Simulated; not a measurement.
# Sr2GaYO6, a composed functional: a self-consistent calculation at fixed positions

Program: an electronic-structure code (development build), plane waves with its own PAW datasets. The cell is a known structure type with other elements put in, at an estimated volume. It was generated, and needn't be a real material.

## Input

Lengths are in Å, energies in eV and positions fractional. Keys for the starting density, mixing and convergence are left out.

```yaml
crystal:
  lattice:
    - [0.0, 5.758292, 0.0]
    - [5.758292, 0.0, 0.0]
    - [2.879146, 2.879146, -4.07694]
  atoms:
    - { symbol: Sr, position: [0.75, 0.25, 0.5] }
    - { symbol: Sr, position: [0.25, 0.75, 0.5] }
    - { symbol: Ga, position: [0.0, 0.0, 0.0] }
    - { symbol: "Y", position: [0.5, 0.5, 0.0] }
    - { symbol: O, position: [0.2499, 0.2499, 0.5002] }
    - { symbol: O, position: [0.7501, 0.7501, 0.4998] }
    - { symbol: O, position: [0.2327, 0.2671, 0.0] }
    - { symbol: O, position: [0.2671, 0.7673, 0.0] }
    - { symbol: O, position: [0.7673, 0.7329, 0.0] }
    - { symbol: O, position: [0.7329, 0.2327, 0.0] }
kpoints:
  mp_grid: { grid: [4, 4, 5], shift: [0.0, 0.0, 0.0] }
magnetization:
  spin_polarized: false
scf:
  occupations: { method: fermi_dirac }
  lower_state_search: "off"
hamiltonian:
  pseudopotentials: { kind: paw }
  xc: { exchange: { slater: 0.44, rpbe: 0.56 }, correlation: lyp }
basis:
  ecutwfc: 420
```

## Result

- Free energy: -17862.5490 eV per cell, -1786.2549 eV per atom (its zero depends on the PAW datasets)
- Energy extrapolated to zero smearing: -17862.3953 eV per cell
- Valence electrons: 80
- k-points at the start of the run: 42
- Spin: not polarised

Electrons near each atom are the smooth valence density's integral over a sphere (radii in Å: Sr 1.40, Ga 1.40, Y 1.40, O 0.95). The spheres may overlap, only waves up to 11 Å⁻¹ are summed, and the values aren't ionic charges.

| Atom | Electrons |
|---|---|
| Sr 1 | 8.00 |
| Sr 2 | 8.00 |
| Ga 3 | 12.59 |
| Y 4 | 9.99 |
| O 5 | 5.64 |
| O 6 | 5.64 |
| O 7 | 5.64 |
| O 8 | 5.64 |
| O 9 | 5.64 |
| O 10 | 5.64 |

Long-wave Fourier components of the smooth valence density, as its integral over the cell times exp(-iG·r), in electrons:

| h k l | d, Å | Re | Im |
|---|---|---|---|
| 0 1 0 | 4.704 | 2.98 | 0.00 |
| 0 1 1 | 4.704 | 2.98 | 0.00 |
| 1 0 0 | 4.704 | 2.98 | 0.00 |
| 1 0 1 | 4.704 | 2.98 | 0.00 |
| 0 0 1 | 4.077 | 15.4 | 0.00 |
| 1 1 1 | 4.072 | 15.1 | 0.00 |
| 1 -1 0 | 4.072 | 15.1 | 0.00 |
| 1 1 0 | 2.881 | 13.7 | 0.00 |
| 1 1 2 | 2.881 | 13.7 | 0.00 |
| 1 -1 1 | 2.881 | 13.7 | 0.00 |
| 1 -1 -1 | 2.881 | 13.7 | 0.00 |
| 0 2 1 | 2.879 | 14.3 | 0.00 |
| 2 0 1 | 2.879 | 14.3 | 0.00 |
| 0 1 2 | 2.458 | 3.89 | 0.00 |

This state isn't known to be the ground state.
